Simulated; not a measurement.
# RbF3V, a composed functional: a self-consistent calculation at fixed positions

Program: an electronic-structure code (development build), plane waves with its own PAW datasets. The cell matches entry 4344528 of the Crystallography Open Database, at 1.017 times its volume per atom.

## Input

Lengths are in Å, energies in eV and positions fractional. Keys for the starting density, mixing and convergence are left out.

```yaml
crystal:
  lattice:
    - [4.205099, 0.0, 0.0]
    - [0.0, 4.205099, 0.0]
    - [0.0, 0.0, 4.205099]
  atoms:
    - { symbol: Rb, position: [0.0, 0.0, 0.0] }
    - { symbol: F, position: [0.5, 0.5, 0.0] }
    - { symbol: F, position: [0.0, 0.5, 0.5] }
    - { symbol: F, position: [0.5, 0.0, 0.5] }
    - { symbol: V, position: [0.5, 0.5, 0.5] }
kpoints:
  mp_grid: { grid: [4, 4, 4], shift: [0.0, 0.0, 0.0] }
magnetization:
  spin_polarized: false
scf:
  occupations: { method: fermi_dirac }
  lower_state_search: "off"
hamiltonian:
  pseudopotentials: { kind: paw }
  xc: { exchange: { b88: 0.37, rpbe: 0.63 }, correlation: pbe }
basis:
  ecutwfc: 420
```

## Result

- Free energy: -8627.4477 eV per cell, -1725.4895 eV per atom (its zero depends on the PAW datasets)
- Energy extrapolated to zero smearing: -8627.3267 eV per cell
- Valence electrons: 43
- k-points at the start of the run: 10
- Spin: not polarised

Electrons near each atom are the smooth valence density's integral over a sphere (radii in Å: Rb 1.40, F 0.96, V 1.40). The spheres may overlap, only waves up to 11 Å⁻¹ are summed, and the values aren't ionic charges.

| Atom | Electrons |
|---|---|
| Rb 1 | 7.49 |
| F 2 | 6.73 |
| F 3 | 6.73 |
| F 4 | 6.73 |
| V 5 | 12.19 |

Long-wave Fourier components of the smooth valence density, as its integral over the cell times exp(-iG·r), in electrons:

| h k l | d, Å | Re | Im |
|---|---|---|---|
| 0 0 1 | 4.205 | -10.5 | 0.00 |
| 0 1 0 | 4.205 | -10.5 | 0.00 |
| 1 0 0 | 4.205 | -10.5 | 0.00 |
| 0 1 1 | 2.974 | 6.97 | 0.00 |
| 0 1 -1 | 2.974 | 6.97 | 0.00 |
| 1 0 1 | 2.974 | 6.97 | 0.00 |
| 1 0 -1 | 2.974 | 6.97 | 0.00 |
| 1 1 0 | 2.974 | 6.97 | 0.00 |
| 1 -1 0 | 2.974 | 6.97 | 0.00 |
| 1 1 1 | 2.428 | 10.2 | 0.00 |
| 1 1 -1 | 2.428 | 10.2 | 0.00 |
| 1 -1 1 | 2.428 | 10.2 | 0.00 |
| 1 -1 -1 | 2.428 | 10.2 | 0.00 |
| 0 0 2 | 2.103 | 20.9 | 0.00 |

This state isn't known to be the ground state.
